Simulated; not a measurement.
# ThRu2Ge2, PBE with spin-orbit coupling: a self-consistent calculation at fixed positions

Program: an electronic-structure code (development build), plane waves with its own PAW datasets. The cell is a known structure type with other elements put in, at an estimated volume. It was generated, and needn't be a real material.

## Input

Lengths are in Å, energies in eV and positions fractional. Keys for the starting density, mixing and convergence are left out.

```yaml
crystal:
  lattice:
    - [0.0, 4.265648, 0.0]
    - [4.265648, 0.0, 0.0]
    - [2.132824, 2.132824, -5.017474]
  atoms:
    - { symbol: Th, position: [0.0, 0.0, 0.0] }
    - { symbol: Ru, position: [0.75, 0.25, 0.5], spin: 2, spin_axis: [0.36432, 0.36432, -0.85706] }
    - { symbol: Ru, position: [0.25, 0.75, 0.5], spin: 2, spin_axis: [0.36432, 0.36432, -0.85706] }
    - { symbol: Ge, position: [0.375, 0.375, 0.25] }
    - { symbol: Ge, position: [0.625, 0.625, 0.75] }
kpoints:
  mp_grid: { grid: [5, 5, 4], shift: [0.0, 0.0, 0.5] }
magnetization:
  noncollinear: true
  spin_orbit: true
scf:
  occupations: { method: fermi_dirac }
hamiltonian:
  pseudopotentials: { kind: paw_fr }
  xc: pbe
basis:
  ecutwfc: 420
```

## Result

- Free energy: -33661.0483 eV per cell, -6732.2097 eV per atom (its zero depends on the PAW datasets)
- Energy extrapolated to zero smearing: -33661.0042 eV per cell
- Valence electrons: 72
- k-points at the start of the run: 30
- Spin: spinor wavefunctions, with every site's spin moment under 0.01 μB

Electrons near each atom are the smooth valence density's integral over a sphere (radii in Å: Th 1.40, Ru 1.40, Ge 1.40). The spheres may overlap, only waves up to 11 Å⁻¹ are summed, and the values aren't ionic charges.

| Atom | Electrons |
|---|---|
| Th 1 | 8.47 |
| Ru 2 | 15.36 |
| Ru 3 | 15.36 |
| Ge 4 | 13.50 |
| Ge 5 | 13.50 |

Long-wave Fourier components of the smooth valence density, as its integral over the cell times exp(-iG·r), in electrons:

| h k l | d, Å | Re | Im |
|---|---|---|---|
| 0 0 1 | 5.018 | -18.8 | 0.00 |
| 0 1 0 | 3.926 | -9.67 | 0.00 |
| 0 1 1 | 3.926 | -9.68 | 0.00 |
| 1 0 0 | 3.926 | -9.67 | 0.00 |
| 1 0 1 | 3.926 | -9.68 | 0.00 |
| 1 1 1 | 3.016 | 3.74 | 0.00 |
| 1 -1 0 | 3.016 | 3.74 | 0.00 |
| 0 1 2 | 2.632 | 15.4 | 0.00 |
| 0 1 -1 | 2.632 | 15.4 | 0.00 |
| 1 0 2 | 2.632 | 15.4 | 0.00 |
| 1 0 -1 | 2.632 | 15.4 | 0.00 |
| 1 1 0 | 2.585 | 19.2 | 0.00 |
| 1 1 2 | 2.585 | 19.2 | 0.00 |
| 1 -1 1 | 2.585 | 19.2 | 0.00 |

This state isn't known to be the ground state.
